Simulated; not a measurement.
# NbSe6AgP2, PBE: a self-consistent calculation at fixed positions

Program: an electronic-structure code (development build), plane waves with its own PAW datasets. The cell is a known structure type with other elements put in, then strained and with its atoms displaced. It was generated, and needn't be a real material.

## Input

Lengths are in Å, energies in eV and positions fractional. Keys for the starting density, mixing and convergence are left out.

```yaml
crystal:
  lattice:
    - [6.243763, 0.040623, -0.168696]
    - [3.086576, -5.4432, -0.021447]
    - [2.167515, 0.089239, -6.526987]
  atoms:
    - { symbol: Nb, position: [0.33024, 0.343491, 0.992469] }
    - { symbol: Se, position: [0.364371, 0.665295, 0.741673] }
    - { symbol: Se, position: [0.964495, 0.652982, 0.246562] }
    - { symbol: Ag, position: [0.686844, 0.652546, 0.987378] }
    - { symbol: Se, position: [0.735549, 0.023957, 0.755154] }
    - { symbol: Se, position: [0.273192, 0.039212, 0.234336] }
    - { symbol: P, position: [0.058056, 0.011268, 0.815724] }
    - { symbol: P, position: [0.941298, 0.985397, 0.152074] }
    - { symbol: Se, position: [0.570472, 0.301004, 0.262799] }
    - { symbol: Se, position: [0.107425, 0.32187, 0.738965] }
kpoints:
  mp_grid: { grid: [4, 4, 3], shift: [0.0, 0.5, 0.5] }
magnetization:
  spin_polarized: false
scf:
  occupations: { method: fermi_dirac }
  lower_state_search: "off"
hamiltonian:
  pseudopotentials: { kind: paw }
  xc: pbe
basis:
  ecutwfc: 420
```

## Result

- Free energy: -46468.6370 eV per cell, -4646.8637 eV per atom (its zero depends on the PAW datasets)
- Energy extrapolated to zero smearing: -46468.5171 eV per cell
- Valence electrons: 138
- k-points at the start of the run: 24
- Spin: not polarised

Electrons near each atom are the smooth valence density's integral over a sphere (radii in Å: Nb 1.40, Se 1.40, Ag 1.40, P 1.39). The spheres may overlap, only waves up to 11 Å⁻¹ are summed, and the values aren't ionic charges.

| Atom | Electrons |
|---|---|
| Nb 1 | 11.64 |
| Se 2 | 15.34 |
| Se 3 | 15.38 |
| Ag 4 | 18.03 |
| Se 5 | 15.27 |
| Se 6 | 15.09 |
| P 7 | 5.61 |
| P 8 | 5.28 |
| Se 9 | 15.16 |
| Se 10 | 15.30 |

Long-wave Fourier components of the smooth valence density, as its integral over the cell times exp(-iG·r), in electrons:

| h k l | d, Å | Re | Im |
|---|---|---|---|
| 0 0 1 | 6.465 | 31.3 | 2.30 |
| 0 1 0 | 5.462 | -6.34 | -2.86 |
| 1 0 0 | 5.183 | -5.41 | -3.73 |
| 1 1 0 | 5.162 | -11.2 | 7.00 |
| 1 0 1 | 4.846 | -5.34 | 7.11 |
| 1 1 1 | 4.759 | -7.20 | 1.79 |
| 0 1 -1 | 4.220 | -5.78 | 7.09 |
| 0 1 1 | 4.126 | -11.0 | 4.90 |
| 1 1 -1 | 3.564 | -13.7 | -11.6 |
| 1 0 -1 | 3.541 | -7.62 | 5.08 |
| 0 0 2 | 3.232 | -49.0 | -0.56 |
| 1 0 2 | 3.231 | -15.7 | 10.1 |
| 1 1 2 | 3.184 | -10.8 | -13.0 |
| 1 -1 0 | 3.101 | 15.1 | -2.45 |

This state isn't known to be the ground state.
